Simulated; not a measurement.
# Ga4Cl8H4, revPBE: a self-consistent calculation at fixed positions

Program: an electronic-structure code (development build), plane waves with its own PAW datasets. The cell is a slab in vacuum. It was generated, and needn't be a real material.

## Input

Lengths are in Å, energies in eV and positions fractional. Keys for the starting density, mixing and convergence are left out.

```yaml
crystal:
  lattice:
    - [9.978295, 0.0, 0.0]
    - [0.415983, 6.274286, 0.0]
    - [0.0, 0.0, 13.402201]
  atoms:
    - { symbol: Ga, position: [0.421136, 0.351922, 0.020808] }
    - { symbol: Ga, position: [0.083045, 0.95777, 0.024143] }
    - { symbol: Ga, position: [0.58212, 0.966439, 0.255909] }
    - { symbol: Ga, position: [0.919994, 0.358311, 0.250737] }
    - { symbol: Cl, position: [0.408599, 0.01346, 0.042142] }
    - { symbol: Cl, position: [0.082879, 0.302088, 0.040787] }
    - { symbol: Cl, position: [0.585521, 0.310668, 0.245872] }
    - { symbol: Cl, position: [0.91979, 0.02507, 0.241826] }
    - { symbol: Cl, position: [0.640349, 0.92328, 0.425469] }
    - { symbol: Cl, position: [0.854356, 0.408013, 0.42616] }
    - { symbol: Cl, position: [0.355751, 0.911144, 0.297905] }
    - { symbol: Cl, position: [0.143104, 0.421594, 0.299225] }
    - { symbol: H, position: [0.366345, 0.523942, 0.087967] }
    - { symbol: H, position: [0.136628, 0.812585, 0.085609] }
    - { symbol: H, position: [0.633619, 0.798045, 0.195419] }
    - { symbol: H, position: [0.866581, 0.518746, 0.194442] }
kpoints:
  mp_grid: { grid: [2, 3, 1], shift: [0.5, 0.5, 0.0] }
magnetization:
  spin_polarized: false
scf:
  occupations: { method: cold, width: 0.0647 }
  lower_state_search: "off"
hamiltonian:
  pseudopotentials: { kind: paw }
  xc: revpbe
basis:
  ecutwfc: 420
```

## Result

- Free energy: -23872.8142 eV per cell, -1492.0509 eV per atom (its zero depends on the PAW datasets)
- Energy extrapolated to zero smearing: -23872.8154 eV per cell
- Valence electrons: 112
- k-points at the start of the run: 3
- Spin: not polarised

Electrons near each atom are the smooth valence density's integral over a sphere (radii in Å: Ga 1.40, Cl 1.28, H 0.66). The spheres may overlap, only waves up to 11 Å⁻¹ are summed, and the values aren't ionic charges.

| Atom | Electrons |
|---|---|
| Ga 1 | 12.00 |
| Ga 2 | 12.13 |
| Ga 3 | 12.38 |
| Ga 4 | 12.49 |
| Cl 5 | 6.21 |
| Cl 6 | 6.20 |
| Cl 7 | 6.24 |
| Cl 8 | 6.28 |
| Cl 9 | 6.10 |
| Cl 10 | 6.07 |
| Cl 11 | 6.12 |
| Cl 12 | 6.11 |
| H 13 | 0.66 |
| H 14 | 0.79 |
| H 15 | 0.76 |
| H 16 | 0.81 |

Long-wave Fourier components of the smooth valence density, as its integral over the cell times exp(-iG·r), in electrons:

| h k l | d, Å | Re | Im |
|---|---|---|---|
| 0 0 1 | 13.402 | 23.6 | -68.0 |
| 1 0 0 | 9.956 | 0.05 | -0.22 |
| 1 0 1 | 7.992 | 10.7 | -24.8 |
| 1 0 -1 | 7.992 | -9.58 | -24.3 |
| 0 0 2 | 6.701 | -6.11 | 1.43 |
| 0 1 0 | 6.274 | 14.9 | -23.7 |
| 0 1 1 | 5.682 | -6.54 | -19.0 |
| 0 1 -1 | 5.682 | 20.3 | -2.21 |
| 1 0 2 | 5.559 | -8.65 | -22.5 |
| 1 0 -2 | 5.559 | 8.08 | -19.8 |
| 1 1 0 | 5.474 | -11.4 | -7.67 |
| 1 -1 0 | 5.157 | -13.2 | 6.31 |
| 1 1 1 | 5.068 | 3.39 | 18.2 |
| 1 1 -1 | 5.068 | 19.4 | -5.51 |

This state isn't known to be the ground state.
